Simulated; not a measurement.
# YIr2Si2, a composed functional +U: a self-consistent calculation at fixed positions

Program: an electronic-structure code (development build), plane waves with its own PAW datasets. The cell is disordered. It was generated, and needn't be a real material.

## Input

Lengths are in Å, energies in eV and positions fractional. Keys for the starting density, mixing and convergence are left out.

```yaml
crystal:
  lattice:
    - [4.201056, 0.217152, -0.007846]
    - [-0.215035, 4.657149, -0.527239]
    - [0.609695, 0.99805, 4.416847]
  atoms:
    - { symbol: "Y", position: [0.684062, 0.996173, 0.689302] }
    - { symbol: Ir, position: [0.221503, 0.532001, 0.699904] }
    - { symbol: Ir, position: [0.823136, 0.532581, 0.316049] }
    - { symbol: Si, position: [0.353331, 0.350201, 0.179314] }
    - { symbol: Si, position: [0.222364, 0.897609, 0.170751] }
kpoints:
  mp_grid: { grid: [4, 4, 4], shift: [0.0, 0.5, 0.5] }
magnetization:
  spin_polarized: false
scf:
  occupations: { method: fermi_dirac }
  lower_state_search: "off"
hamiltonian:
  pseudopotentials: { kind: paw }
  xc:
    exchange: { pbe: { weight: 1.0, kappa: 1.172, mu: 0.1051 } }
    correlation: lyp
  hubbard:
    projectors: all-electron-ortho-atomic
    sites: [{ species: Ir, l: d, u: 4.47, j: 0.53 }]
basis:
  ecutwfc: 420
```

## Result

- Free energy: -28489.4534 eV per cell, -5697.8907 eV per atom (its zero depends on the PAW datasets)
- Energy extrapolated to zero smearing: -28489.4131 eV per cell
- Valence electrons: 53
- k-points at the start of the run: 32
- Spin: not polarised

Electrons near each atom are the smooth valence density's integral over a sphere (radii in Å: Y 1.40, Ir 1.40, Si 1.40). The spheres may overlap, only waves up to 11 Å⁻¹ are summed, and the values aren't ionic charges.

| Atom | Electrons |
|---|---|
| Y 1 | 8.91 |
| Ir 2 | 16.14 |
| Ir 3 | 16.37 |
| Si 4 | 4.06 |
| Si 5 | 3.62 |

Eigenvalues of the Hubbard occupation matrices (for one spin):

- Ir 2 5d: 0.75 0.79 0.84 0.87 0.90
- Ir 3 5d: 0.77 0.80 0.84 0.86 0.89

Long-wave Fourier components of the smooth valence density, as its integral over the cell times exp(-iG·r), in electrons:

| h k l | d, Å | Re | Im |
|---|---|---|---|
| 0 1 0 | 4.667 | -18.4 | 5.14 |
| 0 0 1 | 4.499 | -10.2 | 3.44 |
| 1 0 0 | 4.163 | 4.15 | 1.77 |
| 0 1 1 | 3.418 | 5.25 | 3.08 |
| 1 0 1 | 3.300 | 10.2 | -8.04 |
| 1 -1 0 | 3.121 | -7.87 | 3.45 |
| 1 1 0 | 3.093 | -8.00 | 7.32 |
| 0 1 -1 | 3.085 | 5.79 | -5.98 |
| 1 0 -1 | 2.859 | -12.9 | 0.79 |
| 1 1 1 | 2.785 | -16.1 | 1.78 |
| 1 -1 1 | 2.612 | -16.9 | -3.87 |
| 1 -1 -1 | 2.519 | 21.0 | 1.87 |
| 1 1 -1 | 2.364 | 18.0 | -4.09 |
| 0 2 0 | 2.334 | 17.1 | -4.89 |

This state isn't known to be the ground state.
